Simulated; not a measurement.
# Ag14Rb2, PBE: a self-consistent calculation at fixed positions

Program: an electronic-structure code (development build), plane waves with its own PAW datasets. The cell is a known structure type with other elements put in, then strained and with its atoms displaced. It was generated, and needn't be a real material.

## Input

Lengths are in Å, energies in eV and positions fractional. Keys for the starting density, mixing and convergence are left out.

```yaml
crystal:
  lattice:
    - [5.938451, 3.46093, -0.004429]
    - [5.932372, -3.450405, -0.021235]
    - [-1.952342, -3.48165, -9.84044]
  atoms:
    - { symbol: Ag, position: [0.735088, 0.181573, 0.553907] }
    - { symbol: Ag, position: [0.251616, 0.818719, 0.441573] }
    - { symbol: Ag, position: [0.588083, 0.458483, 0.131367] }
    - { symbol: Ag, position: [0.415295, 0.537803, 0.873121] }
    - { symbol: Ag, position: [0.490379, 0.217402, 0.268888] }
    - { symbol: Ag, position: [0.508955, 0.780939, 0.734909] }
    - { symbol: Ag, position: [0.524311, 0.194768, 0.734184] }
    - { symbol: Ag, position: [0.074606, 0.216063, 0.267824] }
    - { symbol: Ag, position: [0.487546, 0.795234, 0.272865] }
    - { symbol: Ag, position: [0.935537, 0.778094, 0.734231] }
    - { symbol: Rb, position: [0.120963, 0.191822, 0.921033] }
    - { symbol: Rb, position: [0.895129, 0.80446, 0.085013] }
    - { symbol: Ag, position: [0.873911, 0.811627, 0.448068] }
    - { symbol: Ag, position: [0.730594, 0.579571, 0.555434] }
    - { symbol: Ag, position: [0.139445, 0.170623, 0.553075] }
    - { symbol: Ag, position: [0.257681, 0.428501, 0.440441] }
kpoints:
  mp_grid: { grid: [3, 3, 2], shift: [0.0, 0.5, 0.0] }
magnetization:
  spin_polarized: false
scf:
  occupations: { method: fermi_dirac, width: 0.0286 }
  lower_state_search: "off"
hamiltonian:
  pseudopotentials: { kind: paw }
  xc: pbe
basis:
  ecutwfc: 420
```

## Result

- Free energy: -112797.9691 eV per cell, -7049.8731 eV per atom (its zero depends on the PAW datasets)
- Energy extrapolated to zero smearing: -112797.9610 eV per cell
- Valence electrons: 284
- k-points at the start of the run: 10
- Spin: not polarised

Electrons near each atom are the smooth valence density's integral over a sphere (radii in Å: Ag 1.40, Rb 1.40). The spheres may overlap, only waves up to 11 Å⁻¹ are summed, and the values aren't ionic charges.

| Atom | Electrons |
|---|---|
| Ag 1 | 18.14 |
| Ag 2 | 18.19 |
| Ag 3 | 18.10 |
| Ag 4 | 18.10 |
| Ag 5 | 18.04 |
| Ag 6 | 18.03 |
| Ag 7 | 18.02 |
| Ag 8 | 18.04 |
| Ag 9 | 18.04 |
| Ag 10 | 18.02 |
| Rb 11 | 7.44 |
| Rb 12 | 7.44 |
| Ag 13 | 18.16 |
| Ag 14 | 18.11 |
| Ag 15 | 18.12 |
| Ag 16 | 18.15 |

Long-wave Fourier components of the smooth valence density, as its integral over the cell times exp(-iG·r), in electrons:

| h k l | d, Å | Re | Im |
|---|---|---|---|
| 0 0 1 | 9.836 | -75.6 | -1.26 |
| 1 0 -1 | 5.860 | -5.08 | 1.27 |
| 0 1 0 | 5.842 | -5.71 | 1.72 |
| 1 1 0 | 5.825 | 8.28 | 1.21 |
| 0 1 1 | 5.546 | -38.0 | -0.41 |
| 1 0 0 | 5.537 | -36.7 | -1.14 |
| 1 1 -1 | 5.497 | 34.3 | -0.20 |
| 0 0 2 | 4.918 | -15.4 | 3.49 |
| 1 0 -2 | 4.648 | -1.19 | -0.28 |
| 1 1 1 | 4.636 | -1.16 | 0.01 |
| 0 1 -1 | 4.625 | -1.05 | -3.04 |
| 0 1 2 | 4.211 | -35.9 | -0.55 |
| 1 0 1 | 4.196 | -38.7 | -0.42 |
| 1 1 -2 | 4.174 | 38.8 | 0.77 |

This state isn't known to be the ground state.
